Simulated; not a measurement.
# BaSnAg2Se4, RPBE: a self-consistent calculation at fixed positions

Program: an electronic-structure code (development build), plane waves with its own PAW datasets. The cell is a known structure type with other elements put in, at an estimated volume. It was generated, and needn't be a real material.

## Input

Lengths are in Å, energies in eV and positions fractional. Keys for the starting density, mixing and convergence are left out.

```yaml
crystal:
  lattice:
    - [-3.711623, 4.227199, 3.56945]
    - [3.711623, -4.227199, 3.56945]
    - [3.711623, 4.227199, -3.56945]
  atoms:
    - { symbol: Ba, position: [0.0, 0.0, 0.0] }
    - { symbol: Sn, position: [0.5, 0.0, 0.5] }
    - { symbol: Ag, position: [0.2041, 0.5, 0.7041] }
    - { symbol: Ag, position: [0.7959, 0.5, 0.2959] }
    - { symbol: Se, position: [0.5335, 0.3959, 0.5262] }
    - { symbol: Se, position: [0.8697, 0.0073, 0.4738] }
    - { symbol: Se, position: [0.4665, 0.9927, 0.8624] }
    - { symbol: Se, position: [0.1303, 0.6041, 0.1376] }
kpoints:
  mp_grid: { grid: [4, 4, 3], shift: [0.5, 0.5, 0.0] }
magnetization:
  spin_polarized: false
scf:
  occupations: { method: fermi_dirac }
  lower_state_search: "off"
hamiltonian:
  pseudopotentials: { kind: paw }
  xc: rpbe
basis:
  ecutwfc: 420
```

## Result

- Free energy: -49095.2997 eV per cell, -6136.9125 eV per atom (its zero depends on the PAW datasets)
- Energy extrapolated to zero smearing: -49095.2985 eV per cell
- Valence electrons: 126
- k-points at the start of the run: 24
- Spin: not polarised

Electrons near each atom are the smooth valence density's integral over a sphere (radii in Å: Ba 1.40, Sn 1.40, Ag 1.40, Se 1.40). The spheres may overlap, only waves up to 11 Å⁻¹ are summed, and the values aren't ionic charges.

| Atom | Electrons |
|---|---|
| Ba 1 | 7.30 |
| Sn 2 | 12.43 |
| Ag 3 | 18.00 |
| Ag 4 | 18.00 |
| Se 5 | 15.10 |
| Se 6 | 15.10 |
| Se 7 | 15.10 |
| Se 8 | 15.10 |

Long-wave Fourier components of the smooth valence density, as its integral over the cell times exp(-iG·r), in electrons:

| h k l | d, Å | Re | Im |
|---|---|---|---|
| 1 -1 0 | 5.578 | -23.7 | 0.00 |
| 0 0 1 | 5.578 | -23.7 | 0.00 |
| 0 1 -1 | 5.455 | -3.48 | 0.00 |
| 1 0 0 | 5.455 | -3.48 | 0.00 |
| 0 1 0 | 5.146 | -9.29 | 0.00 |
| 1 0 -1 | 5.146 | -9.29 | 0.00 |
| 1 -1 1 | 4.227 | -36.7 | 0.00 |
| 1 -1 -1 | 3.712 | 5.29 | 0.00 |
| 1 1 -1 | 3.569 | 2.25 | 0.00 |
| 1 -2 1 | 3.266 | 32.6 | -35.4 |
| 2 -1 0 | 3.266 | 32.6 | 35.4 |
| 0 1 -2 | 3.266 | 32.6 | -35.4 |
| 1 0 1 | 3.266 | 32.6 | -35.4 |
| 1 -2 0 | 3.069 | 7.62 | 23.8 |

This state isn't known to be the ground state.
